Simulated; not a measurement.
# PtSnHf, a composed functional: a self-consistent calculation at fixed positions

Program: an electronic-structure code (development build), plane waves with its own PAW datasets. The cell is strained, with displaced atoms. It was generated, and needn't be a real material.

## Input

Lengths are in Å, energies in eV and positions fractional. Keys for the starting density, mixing and convergence are left out.

```yaml
crystal:
  lattice:
    - [0.033787, 3.215544, 3.239523]
    - [3.23686, 0.031184, 3.242127]
    - [3.247138, 3.228426, 0.020906]
  atoms:
    - { symbol: Pt, position: [0.48848, 0.518967, 0.523105] }
    - { symbol: Sn, position: [0.011286, 0.900145, 0.072214] }
    - { symbol: Hf, position: [0.299509, 0.254826, 0.276252] }
kpoints:
  mp_grid: { grid: [3, 3, 3], shift: [0, 0, 0] }
magnetization:
  spin_polarized: false
scf:
  occupations: { method: fermi_dirac }
hamiltonian:
  pseudopotentials: { kind: paw }
  xc: { exchange: pbesol, correlation: pbesol, exx: { coeff: 0.228 } }
basis:
  ecutwfc: 420
```

## Result

The hybrid ran on the mesh above. Its free energy and density were then corrected to a 5×5×5 mesh, by adding the change that a PBEsol run showed between the two meshes.

- Free energy: -34017.4576 eV per cell, -11339.1525 eV per atom (its zero depends on the PAW datasets)
- Valence electrons: 58
- k-points at the start of the run: 14
- Spin: not polarised

Electrons near each atom are the smooth valence density's integral over a sphere (radii in Å: Pt 1.40, Sn 1.40, Hf 1.40). The spheres may overlap, only waves up to 11 Å⁻¹ are summed, and the values aren't ionic charges.

| Atom | Electrons |
|---|---|
| Pt 1 | 17.05 |
| Sn 2 | 12.58 |
| Hf 3 | 24.21 |

Long-wave Fourier components of the smooth valence density, as the integral over the cell of the density times exp(-iG·r), in electrons:

| h k l | d, Å | Re | Im |
|---|---|---|---|
| 1 1 1 | 3.752 | 6.47 | 20.6 |
| 0 0 1 | 3.720 | -7.29 | -21.6 |
| 0 1 0 | 3.704 | -5.67 | -12.3 |
| 1 0 0 | 3.700 | -9.25 | -20.2 |
| 1 1 0 | 3.230 | 1.81 | 10.2 |
| 0 1 1 | 3.225 | 1.88 | 2.00 |
| 1 0 1 | 3.206 | 2.86 | 3.18 |
| 1 2 1 | 2.291 | 24.1 | -5.42 |
| 1 1 2 | 2.289 | 24.3 | -13.5 |
| 2 1 1 | 2.282 | 23.5 | -10.9 |
| 1 0 -1 | 2.274 | 27.1 | 1.94 |
| 0 1 -1 | 2.269 | 24.3 | 7.45 |
| 1 -1 0 | 2.258 | 25.3 | -6.20 |
| 1 2 2 | 1.956 | -8.15 | -4.92 |

This state isn't known to be the ground state.
